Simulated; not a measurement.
# Zr4Re8, PBE: a self-consistent calculation at fixed positions

Program: an electronic-structure code (development build), plane waves with its own PAW datasets. The cell is strained, with displaced atoms. It was generated, and needn't be a real material.

## Input

Lengths are in Å, energies in eV and positions fractional. Keys for the starting density, mixing and convergence are left out.

```yaml
crystal:
  lattice:
    - [5.296952, 0.045056, -0.005124]
    - [-2.609457, 4.559673, 0.02355]
    - [-0.008369, 0.039585, 8.564414]
  atoms:
    - { symbol: Zr, position: [0.331168, 0.66753, 0.055519] }
    - { symbol: Zr, position: [0.675159, 0.326613, 0.570735] }
    - { symbol: Zr, position: [0.328907, 0.655193, 0.438523] }
    - { symbol: Zr, position: [0.661883, 0.313284, 0.941959] }
    - { symbol: Re, position: [0.839018, 0.669947, 0.242017] }
    - { symbol: Re, position: [0.152413, 0.841284, 0.745989] }
    - { symbol: Re, position: [0.322129, 0.173518, 0.234402] }
    - { symbol: Re, position: [0.177709, 0.329872, 0.742488] }
    - { symbol: Re, position: [0.836743, 0.168457, 0.243746] }
    - { symbol: Re, position: [0.658597, 0.839455, 0.752483] }
    - { symbol: Re, position: [0.982996, 0.995082, 0.99163] }
    - { symbol: Re, position: [0.000652, 0.004929, 0.496063] }
kpoints:
  mp_grid: { grid: [4, 4, 2], shift: [0.0, 0.0, 0.0] }
magnetization:
  spin_polarized: false
scf:
  occupations: { method: methfessel_paxton, width: 0.0775 }
  lower_state_search: "off"
hamiltonian:
  pseudopotentials: { kind: paw }
  xc: pbe
basis:
  ecutwfc: 420
```

## Result

- Free energy: -103683.2746 eV per cell, -8640.2729 eV per atom (its zero depends on the PAW datasets)
- Energy extrapolated to zero smearing: -103683.2754 eV per cell
- Valence electrons: 168
- k-points at the start of the run: 20
- Spin: not polarised

Electrons near each atom are the smooth valence density's integral over a sphere (radii in Å: Zr 1.40, Re 1.40). The spheres may overlap, only waves up to 11 Å⁻¹ are summed, and the values aren't ionic charges.

| Atom | Electrons |
|---|---|
| Zr 1 | 10.06 |
| Zr 2 | 10.03 |
| Zr 3 | 10.00 |
| Zr 4 | 10.09 |
| Re 5 | 13.91 |
| Re 6 | 14.01 |
| Re 7 | 13.91 |
| Re 8 | 13.98 |
| Re 9 | 13.95 |
| Re 10 | 13.96 |
| Re 11 | 14.08 |
| Re 12 | 13.93 |

Long-wave Fourier components of the smooth valence density, as its integral over the cell times exp(-iG·r), in electrons:

| h k l | d, Å | Re | Im |
|---|---|---|---|
| 0 0 1 | 8.564 | 2.28 | 1.20 |
| 1 0 0 | 4.620 | 18.5 | 0.26 |
| 0 1 0 | 4.582 | 18.6 | -1.80 |
| 1 -1 0 | 4.552 | 18.2 | 2.07 |
| 0 0 2 | 4.282 | -20.2 | -4.14 |
| 1 0 1 | 4.071 | 6.11 | 0.24 |
| 1 0 -1 | 4.061 | -8.74 | 3.26 |
| 0 1 1 | 4.055 | -6.07 | 2.10 |
| 1 -1 -1 | 4.030 | 6.91 | -0.59 |
| 0 1 -1 | 4.024 | 9.01 | -1.89 |
| 1 -1 1 | 4.009 | -7.08 | -0.94 |
| 1 0 2 | 3.145 | -1.31 | 1.17 |
| 0 1 2 | 3.143 | -2.86 | 1.67 |
| 1 0 -2 | 3.136 | -0.29 | 0.37 |

This state isn't known to be the ground state.
